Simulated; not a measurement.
# Na2Sb4In2K4, r2SCAN: a self-consistent calculation at fixed positions

Program: an electronic-structure code (development build), plane waves with its own PAW datasets. The cell is a known structure type with other elements put in, then strained and with its atoms displaced. It was generated, and needn't be a real material.

## Input

Lengths are in Å, energies in eV and positions fractional. Keys for the starting density, mixing and convergence are left out.

```yaml
crystal:
  lattice:
    - [0.000361, 0.000287, 7.062094]
    - [7.049092, -0.00021, 0.000361]
    - [3.524128, 7.957912, -3.530543]
  atoms:
    - { symbol: Na, position: [0.256504, 0.006732, 0.995333] }
    - { symbol: Na, position: [0.755036, 0.998337, 0.99093] }
    - { symbol: Sb, position: [0.610121, 0.596778, 0.196145] }
    - { symbol: Sb, position: [0.389168, 0.378847, 0.802165] }
    - { symbol: Sb, position: [0.89422, 0.819633, 0.801571] }
    - { symbol: Sb, position: [0.095359, 0.195922, 0.194697] }
    - { symbol: In, position: [0.742554, 0.504917, 0.993512] }
    - { symbol: In, position: [0.243357, 0.496467, 0.998667] }
    - { symbol: K, position: [0.84367, 0.407722, 0.657757] }
    - { symbol: K, position: [0.171068, 0.587691, 0.342983] }
    - { symbol: K, position: [0.674729, 0.063227, 0.3558] }
    - { symbol: K, position: [0.322247, 0.946451, 0.651748] }
kpoints:
  mp_grid: { grid: [3, 3, 3], shift: [0.0, 0.0, 0.5] }
magnetization:
  spin_polarized: false
scf:
  occupations: { method: cold, width: 0.0613 }
  lower_state_search: "off"
hamiltonian:
  pseudopotentials: { kind: paw }
  xc: r2scan
basis:
  ecutwfc: 500
```

## Result

- Free energy: -46374.1252 eV per cell, -3864.5104 eV per atom (its zero depends on the PAW datasets)
- Energy extrapolated to zero smearing: -46374.1252 eV per cell
- Valence electrons: 140
- k-points at the start of the run: 14
- Spin: not polarised

Electrons near each atom are the smooth valence density's integral over a sphere (radii in Å: Na 1.40, Sb 1.40, In 1.40, K 1.40). The spheres may overlap, only waves up to 11 Å⁻¹ are summed, and the values aren't ionic charges.

| Atom | Electrons |
|---|---|
| Na 1 | 8.32 |
| Na 2 | 8.32 |
| Sb 3 | 13.25 |
| Sb 4 | 13.24 |
| Sb 5 | 13.24 |
| Sb 6 | 13.25 |
| In 7 | 11.56 |
| In 8 | 11.53 |
| K 9 | 7.83 |
| K 10 | 7.83 |
| K 11 | 7.83 |
| K 12 | 7.82 |

Long-wave Fourier components of the smooth valence density, as its integral over the cell times exp(-iG·r), in electrons:

| h k l | d, Å | Re | Im |
|---|---|---|---|
| 0 0 1 | 7.958 | 40.4 | 1.71 |
| 1 0 0 | 6.455 | 1.93 | 0.23 |
| 1 0 -1 | 6.455 | -0.69 | 0.01 |
| 0 1 0 | 6.445 | -15.3 | -2.85 |
| 0 1 1 | 6.445 | -15.9 | 2.34 |
| 1 1 0 | 4.989 | -3.24 | 0.51 |
| 1 -1 -1 | 4.989 | 4.10 | -1.24 |
| 1 0 1 | 4.242 | 0.58 | 0.19 |
| 1 0 -2 | 4.242 | -0.41 | 1.11 |
| 0 1 -1 | 4.239 | -3.81 | -3.04 |
| 0 1 2 | 4.239 | -2.17 | 2.58 |
| 1 1 1 | 4.227 | -21.6 | -2.42 |
| 1 1 -1 | 4.227 | 20.2 | 1.42 |
| 1 -1 0 | 4.227 | 22.0 | 0.26 |

This state isn't known to be the ground state.
